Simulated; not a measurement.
# NiSbDy, PBE: a self-consistent calculation at fixed positions

Program: an electronic-structure code (development build), plane waves with its own PAW datasets. The cell matches entry 1524279 of the Crystallography Open Database, at 0.972 times its volume per atom.

## Input

Lengths are in Å, energies in eV and positions fractional. Keys for the starting density, mixing and convergence are left out.

```yaml
crystal:
  lattice:
    - [0.0, 3.124258, 3.124258]
    - [3.124258, 0.0, 3.124258]
    - [3.124258, 3.124258, 0.0]
  atoms:
    - { symbol: Ni, position: [0.25, 0.25, 0.25] }
    - { symbol: Sb, position: [0.0, 0.0, 0.0] }
    - { symbol: Dy, position: [0.5, 0.5, 0.5] }
kpoints:
  mp_grid: { grid: [5, 5, 5], shift: [0.0, 0.0, 0.0] }
magnetization:
  spin_polarized: false
scf:
  occupations: { method: fermi_dirac }
  lower_state_search: "off"
hamiltonian:
  pseudopotentials: { kind: paw }
  xc: pbe
basis:
  ecutwfc: 420
```

## Result

- Free energy: -22928.2053 eV per cell, -7642.7351 eV per atom (its zero depends on the PAW datasets)
- Energy extrapolated to zero smearing: -22927.8112 eV per cell
- Valence electrons: 53
- k-points at the start of the run: 10
- Spin: not polarised

Electrons near each atom are the smooth valence density's integral over a sphere (radii in Å: Ni 1.38, Sb 1.40, Dy 1.40). The spheres may overlap, only waves up to 11 Å⁻¹ are summed, and the values aren't ionic charges.

| Atom | Electrons |
|---|---|
| Ni 1 | 17.80 |
| Sb 2 | 13.26 |
| Dy 3 | 18.03 |

Long-wave Fourier components of the smooth valence density, as its integral over the cell times exp(-iG·r), in electrons:

| h k l | d, Å | Re | Im |
|---|---|---|---|
| 0 0 1 | 3.608 | -4.03 | -14.8 |
| 0 1 0 | 3.608 | -4.03 | -14.8 |
| 1 0 0 | 3.608 | -4.03 | -14.8 |
| 1 1 1 | 3.608 | -4.03 | 14.8 |
| 0 1 1 | 3.124 | 8.31 | 0.00 |
| 1 0 1 | 3.124 | 8.31 | 0.00 |
| 1 1 0 | 3.124 | 8.31 | 0.00 |
| 0 1 -1 | 2.209 | 27.5 | 0.00 |
| 1 0 -1 | 2.209 | 27.5 | 0.00 |
| 1 1 2 | 2.209 | 27.5 | 0.00 |
| 1 2 1 | 2.209 | 27.5 | 0.00 |
| 1 -1 0 | 2.209 | 27.5 | 0.00 |
| 2 1 1 | 2.209 | 27.5 | 0.00 |
| 0 1 2 | 1.884 | -2.60 | 9.87 |

This state isn't known to be the ground state.
